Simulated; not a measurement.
# Zn2W2O12Sr4, a composed functional: a self-consistent calculation at fixed positions

Program: an electronic-structure code (development build), plane waves with its own PAW datasets. The cell is strained, with displaced atoms. It was generated, and needn't be a real material.

## Input

Lengths are in Å, energies in eV and positions fractional. Keys for the starting density, mixing and convergence are left out.

```yaml
crystal:
  lattice:
    - [-4.184991, 8.200719, 4.139807]
    - [4.081687, -0.01036, 4.057224]
    - [4.068048, 4.040249, 0.003279]
  atoms:
    - { symbol: Zn, position: [0.253582, 0.75152, 0.500691] }
    - { symbol: Zn, position: [0.748293, 0.242056, 0.501091] }
    - { symbol: W, position: [0.999624, 0.003663, 0.998144] }
    - { symbol: W, position: [0.503467, 0.516625, 0.983699] }
    - { symbol: O, position: [0.361528, 0.636776, 0.282466] }
    - { symbol: O, position: [0.860305, 0.140531, 0.282089] }
    - { symbol: O, position: [0.139178, 0.862373, 0.26608] }
    - { symbol: O, position: [0.635941, 0.36634, 0.274801] }
    - { symbol: O, position: [0.132544, 0.872751, 0.729326] }
    - { symbol: O, position: [0.640742, 0.370806, 0.714468] }
    - { symbol: O, position: [0.358977, 0.635393, 0.729533] }
    - { symbol: O, position: [0.86056, 0.133047, 0.732154] }
    - { symbol: O, position: [0.137602, 0.413581, 0.733312] }
    - { symbol: O, position: [0.636293, 0.903388, 0.730745] }
    - { symbol: O, position: [0.362752, 0.099993, 0.266697] }
    - { symbol: O, position: [0.865035, 0.583228, 0.273308] }
    - { symbol: Sr, position: [0.122252, 0.368992, 0.256296] }
    - { symbol: Sr, position: [0.627454, 0.875723, 0.245312] }
    - { symbol: Sr, position: [0.377159, 0.125445, 0.761789] }
    - { symbol: Sr, position: [0.8786, 0.621996, 0.750953] }
kpoints:
  mp_grid: { grid: [2, 4, 4], shift: [0.5, 0.0, 0.5] }
magnetization:
  spin_polarized: false
scf:
  occupations: { method: fermi_dirac, width: 0.015 }
  lower_state_search: "off"
hamiltonian:
  pseudopotentials: { kind: paw }
  xc:
    exchange: { pbe: { weight: 1.0, kappa: 1.153, mu: 0.2336 } }
    correlation: lda
basis:
  ecutwfc: 420
```

## Result

- Free energy: -49059.4120 eV per cell, -2452.9706 eV per atom (its zero depends on the PAW datasets)
- Energy extrapolated to zero smearing: -49059.4120 eV per cell
- Valence electrons: 164
- k-points at the start of the run: 16
- Spin: not polarised

Electrons near each atom are the smooth valence density's integral over a sphere (radii in Å: Zn 1.40, W 1.40, O 0.95, Sr 1.40). The spheres may overlap, only waves up to 11 Å⁻¹ are summed, and the values aren't ionic charges.

| Atom | Electrons |
|---|---|
| Zn 1 | 13.44 |
| Zn 2 | 13.66 |
| W 3 | 11.87 |
| W 4 | 11.88 |
| O 5 | 5.67 |
| O 6 | 5.70 |
| O 7 | 5.65 |
| O 8 | 5.66 |
| O 9 | 5.65 |
| O 10 | 5.66 |
| O 11 | 5.69 |
| O 12 | 5.67 |
| O 13 | 5.66 |
| O 14 | 5.70 |
| O 15 | 5.66 |
| O 16 | 5.65 |
| Sr 17 | 7.98 |
| Sr 18 | 7.98 |
| Sr 19 | 7.98 |
| Sr 20 | 7.98 |

Long-wave Fourier components of the smooth valence density, as its integral over the cell times exp(-iG·r), in electrons:

| h k l | d, Å | Re | Im |
|---|---|---|---|
| 1 0 0 | 9.544 | 0.07 | 0.47 |
| 0 1 1 | 4.910 | 0.00 | 0.37 |
| 0 1 0 | 4.898 | 0.13 | 0.32 |
| 1 0 1 | 4.883 | 0.13 | -1.20 |
| 2 0 0 | 4.772 | -9.57 | -0.19 |
| 1 -1 0 | 4.708 | -9.00 | 1.46 |
| 1 1 1 | 4.692 | -10.8 | -0.33 |
| 0 0 1 | 4.687 | -8.67 | 1.21 |
| 1 -1 -1 | 4.100 | 35.0 | -1.31 |
| 1 1 0 | 4.076 | 34.6 | -1.38 |
| 2 0 1 | 4.072 | 34.8 | 0.91 |
| 2 -1 0 | 3.766 | -0.71 | -0.82 |
| 1 0 -1 | 3.751 | 0.29 | 0.03 |
| 2 1 1 | 3.744 | 1.09 | 0.95 |

This state isn't known to be the ground state.
